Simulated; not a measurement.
# ReAl, PBE with spin-orbit coupling: a self-consistent calculation at fixed positions

Program: an electronic-structure code (development build), plane waves with its own PAW datasets. The cell is a known structure type with other elements put in, at an estimated volume. It was generated, and needn't be a real material.

## Input

Lengths are in Å, energies in eV and positions fractional. Keys for the starting density, mixing and convergence are left out.

```yaml
crystal:
  lattice:
    - [3.211646, 0.0, 0.0]
    - [0.0, 3.211646, 0.0]
    - [0.0, 0.0, 3.211646]
  atoms:
    - { symbol: Re, position: [0.0, 0.0, 0.0], spin: 2, spin_axis: [0.0, 0.0, 1.0] }
    - { symbol: Al, position: [0.5, 0.5, 0.5] }
kpoints:
  mp_grid: { grid: [6, 6, 6], shift: [0.0, 0.0, 0.0] }
magnetization:
  noncollinear: true
  spin_orbit: true
scf:
  occupations: { method: fermi_dirac }
hamiltonian:
  pseudopotentials: { kind: paw_fr }
  xc: pbe
basis:
  ecutwfc: 420
```

## Result

- Free energy: -11432.0701 eV per cell, -5716.0351 eV per atom (its zero depends on the PAW datasets)
- Energy extrapolated to zero smearing: -11432.0229 eV per cell
- Valence electrons: 18
- k-points at the start of the run: 40
- Spin: spinor wavefunctions, with every site's spin moment under 0.01 μB

Electrons near each atom are the smooth valence density's integral over a sphere (radii in Å: Re 1.40, Al 1.40). The spheres may overlap, only waves up to 11 Å⁻¹ are summed, and the values aren't ionic charges.

| Atom | Electrons |
|---|---|
| Re 1 | 13.46 |
| Al 2 | 2.29 |

Long-wave Fourier components of the smooth valence density, as its integral over the cell times exp(-iG·r), in electrons:

| h k l | d, Å | Re | Im |
|---|---|---|---|
| 0 0 1 | 3.212 | 8.13 | 0.00 |
| 0 1 0 | 3.212 | 8.13 | 0.00 |
| 1 0 0 | 3.212 | 8.13 | 0.00 |
| 0 1 1 | 2.271 | 5.59 | 0.00 |
| 0 1 -1 | 2.271 | 5.59 | 0.00 |
| 1 0 1 | 2.271 | 5.59 | 0.00 |
| 1 0 -1 | 2.271 | 5.59 | 0.00 |
| 1 1 0 | 2.271 | 5.59 | 0.00 |
| 1 -1 0 | 2.271 | 5.59 | 0.00 |
| 1 1 1 | 1.854 | 4.07 | 0.00 |
| 1 1 -1 | 1.854 | 4.07 | 0.00 |
| 1 -1 1 | 1.854 | 4.07 | 0.00 |
| 1 -1 -1 | 1.854 | 4.07 | 0.00 |
| 0 0 2 | 1.606 | 2.66 | 0.00 |

This state isn't known to be the ground state.
